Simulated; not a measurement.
# Mn3Sb, a composed functional: a self-consistent calculation at fixed positions

Program: an electronic-structure code (development build), plane waves with its own PAW datasets. The cell is strained, with displaced atoms. It was generated, and needn't be a real material.

## Input

Lengths are in Å, energies in eV and positions fractional. Keys for the starting density, mixing and convergence are left out.

```yaml
crystal:
  lattice:
    - [4.006818, -0.035371, -0.008041]
    - [-0.035371, 3.827584, 0.011433]
    - [-0.008041, 0.011433, 3.833187]
  atoms:
    - { symbol: Mn, position: [0.989021, 0.48747, 0.528955] }
    - { symbol: Mn, position: [0.472824, 0.962479, 0.500575] }
    - { symbol: Mn, position: [0.475969, 0.478907, 0.036211] }
    - { symbol: Sb, position: [0.97036, 0.959016, 0.002645] }
kpoints:
  mp_grid: { grid: [5, 5, 5], shift: [0.0, 0.0, 0.5] }
magnetization:
  spin_polarized: false
scf:
  occupations: { method: fermi_dirac }
  lower_state_search: "off"
hamiltonian:
  pseudopotentials: { kind: paw }
  xc: { exchange: r2scan, correlation: pbe }
basis:
  ecutwfc: 500
```

## Result

- Free energy: -18205.2289 eV per cell, -4551.3072 eV per atom (its zero depends on the PAW datasets)
- Energy extrapolated to zero smearing: -18205.0443 eV per cell
- Valence electrons: 60
- k-points at the start of the run: 63
- Spin: not polarised

Electrons near each atom are the smooth valence density's integral over a sphere (radii in Å: Mn 1.40, Sb 1.40). The spheres may overlap, only waves up to 11 Å⁻¹ are summed, and the values aren't ionic charges.

| Atom | Electrons |
|---|---|
| Mn 1 | 14.61 |
| Mn 2 | 14.56 |
| Mn 3 | 14.56 |
| Sb 4 | 13.39 |

Long-wave Fourier components of the smooth valence density, as its integral over the cell times exp(-iG·r), in electrons:

| h k l | d, Å | Re | Im |
|---|---|---|---|
| 1 0 0 | 4.006 | -1.17 | -1.04 |
| 0 0 1 | 3.833 | -1.47 | -0.65 |
| 0 1 0 | 3.827 | -1.90 | 2.97 |
| 1 -1 0 | 2.793 | -1.57 | 0.33 |
| 1 0 -1 | 2.775 | -0.87 | -2.75 |
| 1 0 1 | 2.764 | -1.74 | 4.96 |
| 1 1 0 | 2.743 | -1.87 | 0.96 |
| 0 1 1 | 2.716 | -1.55 | -0.41 |
| 0 1 -1 | 2.700 | -1.30 | -1.02 |
| 1 -1 -1 | 2.265 | 31.5 | 2.62 |
| 1 -1 1 | 2.249 | 31.4 | -4.47 |
| 1 1 1 | 2.232 | 30.2 | 6.16 |
| 1 1 -1 | 2.229 | 28.6 | 13.0 |
| 2 0 0 | 2.003 | 27.0 | 7.86 |

This state isn't known to be the ground state.
